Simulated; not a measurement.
# Cr3Al12, r2SCAN +U: a self-consistent calculation at fixed positions

Program: an electronic-structure code (development build), plane waves with its own PAW datasets. The cell is a crystal's, with a point defect. It was generated, and needn't be a real material.

## Input

Lengths are in Å, energies in eV and positions fractional. Keys for the starting density, mixing and convergence are left out.

```yaml
crystal:
  lattice:
    - [5.159036, -0.008953, 0.029101]
    - [2.594633, -8.778978, -0.00339]
    - [0.890734, -0.011954, -5.011436]
  atoms:
    - { symbol: Cr, position: [0.266835, 0.285564, 0.234677] }
    - { symbol: Cr, position: [0.565747, 0.72914, 0.168321] }
    - { symbol: Al, position: [0.28164, 0.021242, 0.020077] }
    - { symbol: Al, position: [0.760902, 0.016928, 0.830429] }
    - { symbol: Al, position: [0.642415, 0.001013, 0.347488] }
    - { symbol: Al, position: [0.809088, 0.246102, 0.083597] }
    - { symbol: Al, position: [0.047247, 0.750025, 0.063285] }
    - { symbol: Al, position: [0.442332, 0.244585, 0.72892] }
    - { symbol: Cr, position: [0.693863, 0.778708, 0.628262] }
    - { symbol: Al, position: [0.007046, 0.164829, 0.594379] }
    - { symbol: Al, position: [0.213472, 0.857556, 0.552009] }
    - { symbol: Al, position: [0.86827, 0.497862, 0.442935] }
    - { symbol: Al, position: [0.27228, 0.545927, 0.463276] }
    - { symbol: Al, position: [0.960208, 0.490188, 0.962477] }
    - { symbol: Al, position: [0.501783, 0.477782, 0.918551] }
kpoints:
  mp_grid: { grid: [4, 2, 4], shift: [0.5, 0.0, 0.5] }
magnetization:
  spin_polarized: false
scf:
  occupations: { method: fermi_dirac }
  lower_state_search: "off"
hamiltonian:
  pseudopotentials: { kind: paw }
  xc: r2scan
  hubbard: { projectors: atomic, sites: [{ species: Cr, l: d, u_eff: 3.75 }] }
basis:
  ecutwfc: 500
```

## Result

- Free energy: -16616.9345 eV per cell, -1107.7956 eV per atom (its zero depends on the PAW datasets)
- Energy extrapolated to zero smearing: -16616.8279 eV per cell
- Valence electrons: 78
- k-points at the start of the run: 16
- Spin: not polarised

Electrons near each atom are the smooth valence density's integral over a sphere (radii in Å: Cr 1.40, Al 1.40). The spheres may overlap, only waves up to 11 Å⁻¹ are summed, and the values aren't ionic charges.

| Atom | Electrons |
|---|---|
| Cr 1 | 13.67 |
| Cr 2 | 13.52 |
| Al 3 | 2.21 |
| Al 4 | 2.72 |
| Al 5 | 2.29 |
| Al 6 | 2.37 |
| Al 7 | 2.14 |
| Al 8 | 2.39 |
| Cr 9 | 13.43 |
| Al 10 | 2.41 |
| Al 11 | 2.28 |
| Al 12 | 2.45 |
| Al 13 | 2.25 |
| Al 14 | 2.48 |
| Al 15 | 2.41 |

Eigenvalues of the Hubbard occupation matrices (for one spin):

- Cr 1 3d: 0.57 0.69 0.72 0.73 0.77
- Cr 2 3d: 0.36 0.49 0.79 0.81 0.83
- Cr 9 3d: 0.25 0.29 0.81 0.86 0.90

Long-wave Fourier components of the smooth valence density, as its integral over the cell times exp(-iG·r), in electrons:

| h k l | d, Å | Re | Im |
|---|---|---|---|
| 0 1 0 | 8.774 | -1.74 | 10.1 |
| 0 0 1 | 5.016 | -0.04 | -12.1 |
| 1 1 0 | 4.887 | -24.4 | -7.93 |
| 1 0 0 | 4.880 | -14.1 | 4.21 |
| 0 2 0 | 4.387 | -27.9 | 5.22 |
| 0 1 1 | 4.363 | -10.1 | 1.86 |
| 0 1 -1 | 4.347 | 4.91 | -9.81 |
| 1 2 0 | 3.843 | 15.6 | -2.87 |
| 1 -1 0 | 3.832 | 23.0 | 15.4 |
| 1 1 1 | 3.828 | 0.33 | 2.96 |
| 1 0 1 | 3.820 | -16.1 | 1.72 |
| 0 2 1 | 3.309 | 0.43 | 7.44 |
| 0 2 -1 | 3.296 | 1.15 | -13.7 |
| 1 2 1 | 3.263 | 18.2 | -6.25 |

A later search on this cell and these settings reached a state 2.2 meV per atom lower, so the state above isn't the ground state.
